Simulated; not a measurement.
# Ti4C2S2, r2SCAN: a self-consistent calculation at fixed positions

Program: an electronic-structure code (development build), plane waves with its own PAW datasets. The cell is strained, with displaced atoms. It was generated, and needn't be a real material.

## Input

Lengths are in Å, energies in eV and positions fractional. Keys for the starting density, mixing and convergence are left out.

```yaml
crystal:
  lattice:
    - [1.58678, 2.712828, -0.046918]
    - [-1.650766, 2.74977, -0.038719]
    - [-0.028607, -0.17251, 11.224493]
  atoms:
    - { symbol: Ti, position: [0.336056, 0.279749, 0.10778] }
    - { symbol: Ti, position: [0.647194, 0.663958, 0.596846] }
    - { symbol: Ti, position: [0.345407, 0.335251, 0.399738] }
    - { symbol: Ti, position: [0.62752, 0.672995, 0.900296] }
    - { symbol: C, position: [0.054457, 0.999676, 0.004544] }
    - { symbol: C, position: [0.95919, 0.050414, 0.499588] }
    - { symbol: S, position: [0.644748, 0.617895, 0.264921] }
    - { symbol: S, position: [0.32879, 0.336147, 0.747702] }
kpoints:
  mp_grid: { grid: [6, 6, 2], shift: [0.5, 0.0, 0.0] }
magnetization:
  spin_polarized: true
scf:
  occupations: { method: fermi_dirac }
hamiltonian:
  pseudopotentials: { kind: paw }
  xc: r2scan
basis:
  ecutwfc: 500
```

## Result

- Free energy: -12342.5655 eV per cell, -1542.8207 eV per atom (its zero depends on the PAW datasets)
- Energy extrapolated to zero smearing: -12342.5254 eV per cell
- Valence electrons: 68
- k-points at the start of the run: 36
- Spin: collinear, with every site's spin moment under 0.01 μB

Electrons near each atom are the smooth valence density's integral over a sphere (radii in Å: Ti 1.40, C 1.06, S 1.32). The spheres may overlap, only waves up to 11 Å⁻¹ are summed, and the values aren't ionic charges.

| Atom | Electrons |
|---|---|
| Ti 1 | 11.35 |
| Ti 2 | 11.37 |
| Ti 3 | 11.58 |
| Ti 4 | 11.28 |
| C 5 | 4.00 |
| C 6 | 4.01 |
| S 7 | 5.76 |
| S 8 | 5.67 |

Long-wave Fourier components of the smooth valence density, as its integral over the cell times exp(-iG·r), in electrons:

| h k l | d, Å | Re | Im |
|---|---|---|---|
| 0 0 1 | 11.220 | -1.07 | -0.76 |
| 0 0 2 | 5.610 | 9.65 | 0.45 |
| 0 0 3 | 3.740 | -0.39 | 0.20 |
| 0 1 0 | 2.813 | -10.1 | -1.87 |
| 0 0 4 | 2.805 | -13.4 | -0.28 |
| 1 0 0 | 2.756 | -14.4 | -1.55 |
| 0 1 -1 | 2.736 | 13.4 | 0.78 |
| 1 1 0 | 2.730 | -9.47 | -3.23 |
| 0 1 1 | 2.721 | -8.52 | -0.36 |
| 1 0 -1 | 2.689 | 9.04 | -1.54 |
| 1 1 -1 | 2.672 | -10.8 | -3.04 |
| 1 0 1 | 2.664 | -9.03 | -2.30 |
| 1 1 1 | 2.634 | 8.08 | -0.76 |
| 0 1 -2 | 2.526 | 4.31 | 2.36 |

This state isn't known to be the ground state.
